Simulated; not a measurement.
# Ba6P6Ag8Te6Rb2Hf2, r2SCAN: a self-consistent calculation at fixed positions

Program: an electronic-structure code (development build), plane waves with its own PAW datasets. The cell is a stack of two films. It was generated, and needn't be a real material.

## Input

Lengths are in Å, energies in eV and positions fractional. Keys for the starting density, mixing and convergence are left out.

```yaml
crystal:
  lattice:
    - [4.433079, -0.079001, -0.028915]
    - [-0.16161, 8.951387, -0.135552]
    - [-0.149351, -0.342256, 21.489506]
  atoms:
    - { symbol: Ba, position: [0.089219, 0.757343, 0.03235] }
    - { symbol: Ba, position: [0.567223, 0.760624, 0.21315] }
    - { symbol: Ba, position: [0.079271, 0.751681, 0.386966] }
    - { symbol: Ba, position: [0.106707, 0.259985, 0.030201] }
    - { symbol: Ba, position: [0.603879, 0.263451, 0.207344] }
    - { symbol: Ba, position: [0.073977, 0.254753, 0.393699] }
    - { symbol: P, position: [0.575932, 0.027053, 0.085961] }
    - { symbol: P, position: [0.055865, 0.006103, 0.264823] }
    - { symbol: P, position: [0.575612, 0.992502, 0.447729] }
    - { symbol: P, position: [0.061439, 0.502716, 0.14999] }
    - { symbol: P, position: [0.536501, 0.509945, 0.321142] }
    - { symbol: P, position: [0.085436, 0.521816, 0.504572] }
    - { symbol: Ag, position: [0.575979, 0.52053, 0.091616] }
    - { symbol: Ag, position: [0.087489, 0.510021, 0.270169] }
    - { symbol: Ag, position: [0.558795, 0.517285, 0.443483] }
    - { symbol: Ag, position: [0.072773, 0.000817, 0.152395] }
    - { symbol: Ag, position: [0.564582, 0.009343, 0.324944] }
    - { symbol: Ag, position: [0.085561, 0.00928, 0.497131] }
    - { symbol: Te, position: [0.576223, 0.211262, 0.936239] }
    - { symbol: Te, position: [0.022072, 0.101889, 0.614597] }
    - { symbol: Rb, position: [0.027558, 0.502065, 0.87529] }
    - { symbol: Rb, position: [0.575261, 0.779996, 0.688059] }
    - { symbol: Te, position: [0.034225, 0.517694, 0.61628] }
    - { symbol: Te, position: [0.546991, 0.751816, 0.933514] }
    - { symbol: Hf, position: [0.500638, 0.2977, 0.630459] }
    - { symbol: Hf, position: [0.066948, 0.994237, 0.920771] }
    - { symbol: Te, position: [0.530776, 0.367475, 0.744205] }
    - { symbol: Te, position: [0.043138, 0.897879, 0.810805] }
    - { symbol: Ag, position: [0.539102, 0.118209, 0.818659] }
    - { symbol: Ag, position: [0.056315, 0.180498, 0.740639] }
kpoints:
  mp_grid: { grid: [4, 2, 1], shift: [0.0, 0.0, 0.0] }
magnetization:
  spin_polarized: false
scf:
  occupations: { method: fermi_dirac }
  lower_state_search: "off"
hamiltonian:
  pseudopotentials: { kind: paw }
  xc: r2scan
basis:
  ecutwfc: 500
```

## Result

- Free energy: -181180.6685 eV per cell, -6039.3556 eV per atom (its zero depends on the PAW datasets)
- Energy extrapolated to zero smearing: -181180.5275 eV per cell
- Valence electrons: 408
- k-points at the start of the run: 6
- Spin: not polarised

Electrons near each atom are the smooth valence density's integral over a sphere (radii in Å: Ba 1.40, P 1.39, Ag 1.40, Te 1.40, Rb 1.40, Hf 1.40). The spheres may overlap, only waves up to 11 Å⁻¹ are summed, and the values aren't ionic charges.

| Atom | Electrons |
|---|---|
| Ba 1 | 7.49 |
| Ba 2 | 7.40 |
| Ba 3 | 7.39 |
| Ba 4 | 7.49 |
| Ba 5 | 7.39 |
| Ba 6 | 7.36 |
| P 7 | 4.38 |
| P 8 | 4.58 |
| P 9 | 4.50 |
| P 10 | 4.52 |
| P 11 | 4.66 |
| P 12 | 4.51 |
| Ag 13 | 18.14 |
| Ag 14 | 18.31 |
| Ag 15 | 18.12 |
| Ag 16 | 18.20 |
| Ag 17 | 18.17 |
| Ag 18 | 18.21 |
| Te 19 | 14.38 |
| Te 20 | 14.31 |
| Rb 21 | 7.49 |
| Rb 22 | 7.47 |
| Te 23 | 14.25 |
| Te 24 | 14.31 |
| Hf 25 | 23.98 |
| Hf 26 | 24.02 |
| Te 27 | 14.38 |
| Te 28 | 14.32 |
| Ag 29 | 18.15 |
| Ag 30 | 18.14 |

Long-wave Fourier components of the smooth valence density, as its integral over the cell times exp(-iG·r), in electrons:

| h k l | d, Å | Re | Im |
|---|---|---|---|
| 0 0 1 | 21.480 | 8.43 | 25.0 |
| 0 0 2 | 10.740 | -14.8 | 10.4 |
| 0 1 0 | 8.944 | 34.5 | -48.5 |
| 0 1 -1 | 8.350 | -19.2 | -5.58 |
| 0 1 1 | 8.166 | 72.3 | 43.3 |
| 0 0 3 | 7.160 | 5.17 | 15.4 |
| 0 1 -2 | 6.981 | 24.7 | -16.4 |
| 0 1 2 | 6.769 | -25.9 | 64.0 |
| 0 1 -3 | 5.677 | -26.2 | -33.0 |
| 0 1 3 | 5.506 | -31.5 | 3.07 |
| 0 0 4 | 5.370 | -27.1 | 22.8 |
| 0 1 -4 | 4.669 | 1.83 | 1.17 |
| 0 1 4 | 4.541 | -5.28 | 6.33 |
| 0 2 0 | 4.472 | 66.9 | -20.0 |

This state isn't known to be the ground state.
